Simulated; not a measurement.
# NdBaV2O5, r2SCAN +U: a self-consistent calculation at fixed positions

Program: an electronic-structure code (development build), plane waves with its own PAW datasets. The cell is a known structure type with other elements put in, at an estimated volume. It was generated, and needn't be a real material.

## Input

Lengths are in Å, energies in eV and positions fractional. Keys for the starting density, mixing and convergence are left out.

```yaml
crystal:
  lattice:
    - [4.02866685, 0.0, 0.0]
    - [0.0, 4.0237803, 0.0]
    - [0.0, 0.0, 7.77300653]
  symmetry: { detect: false, time_reversal: true }
  atoms:
    - { symbol: Nd, position: [0.0, 0.0, 0.5] }
    - { symbol: Ba, position: [0.0, 0.0, 0.0] }
    - { symbol: V, position: [0.5, 0.5, 0.2578] }
    - { symbol: V, position: [0.5, 0.5, 0.7422] }
    - { symbol: O, position: [0.5, 0.5, 0.0] }
    - { symbol: O, position: [0.5, 0.0, 0.3048] }
    - { symbol: O, position: [0.5, 0.0, 0.6952] }
    - { symbol: O, position: [0.0, 0.5, 0.3047] }
    - { symbol: O, position: [0.0, 0.5, 0.6953] }
kpoints:
  mp_grid: { grid: [5, 5, 3], shift: [0.5, 0.0, 0.5] }
magnetization:
  spin_polarized: false
scf:
  occupations: { method: fermi_dirac }
hamiltonian:
  pseudopotentials: { kind: paw }
  xc: r2scan
  hubbard:
    projectors: all-electron-ortho-atomic
    sites: [{ species: V, l: d, u_eff: 6.94 }]
basis:
  ecutwfc: 500
```

## Result

- Free energy: -21985.0647 eV per cell, -2442.7850 eV per atom (its zero depends on the PAW datasets)
- Energy extrapolated to zero smearing: -21984.8716 eV per cell
- Valence electrons: 80
- k-points at the start of the run: 38
- Spin: not polarised

Electrons near each atom are the smooth valence density's integral over a sphere (radii in Å: Nd 1.40, Ba 1.40, V 1.40, O 0.95). The spheres may overlap, only waves up to 11 Å⁻¹ are summed, and the values aren't ionic charges.

| Atom | Electrons |
|---|---|
| Nd 1 | 11.51 |
| Ba 2 | 7.37 |
| V 3 | 12.39 |
| V 4 | 12.38 |
| O 5 | 5.74 |
| O 6 | 5.75 |
| O 7 | 5.75 |
| O 8 | 5.75 |
| O 9 | 5.75 |

Eigenvalues of the Hubbard occupation matrices (for one spin):

- V 3 3d: 0.08 0.09 0.21 0.26 0.98
- V 4 3d: 0.08 0.09 0.21 0.25 0.98

Long-wave Fourier components of the smooth valence density, as its integral over the cell times exp(-iG·r), in electrons:

| h k l | d, Å | Re | Im |
|---|---|---|---|
| 0 0 1 | 7.773 | -7.15 | 0.00 |
| 1 0 0 | 4.029 | -10.7 | 0.00 |
| 0 1 0 | 4.024 | -10.7 | 0.00 |
| 0 0 2 | 3.886 | -16.1 | 0.00 |
| 1 0 1 | 3.577 | -7.60 | 0.01 |
| 1 0 -1 | 3.577 | -7.60 | 0.00 |
| 0 1 1 | 3.573 | -7.61 | 0.00 |
| 0 1 -1 | 3.573 | -7.61 | -0.01 |
| 1 1 0 | 2.847 | 11.8 | 0.00 |
| 1 -1 0 | 2.847 | 11.8 | 0.00 |
| 1 0 2 | 2.797 | 20.1 | 0.00 |
| 1 0 -2 | 2.797 | 20.1 | 0.00 |
| 0 1 2 | 2.795 | 20.1 | 0.00 |
| 0 1 -2 | 2.795 | 20.1 | 0.00 |

This state isn't known to be the ground state.
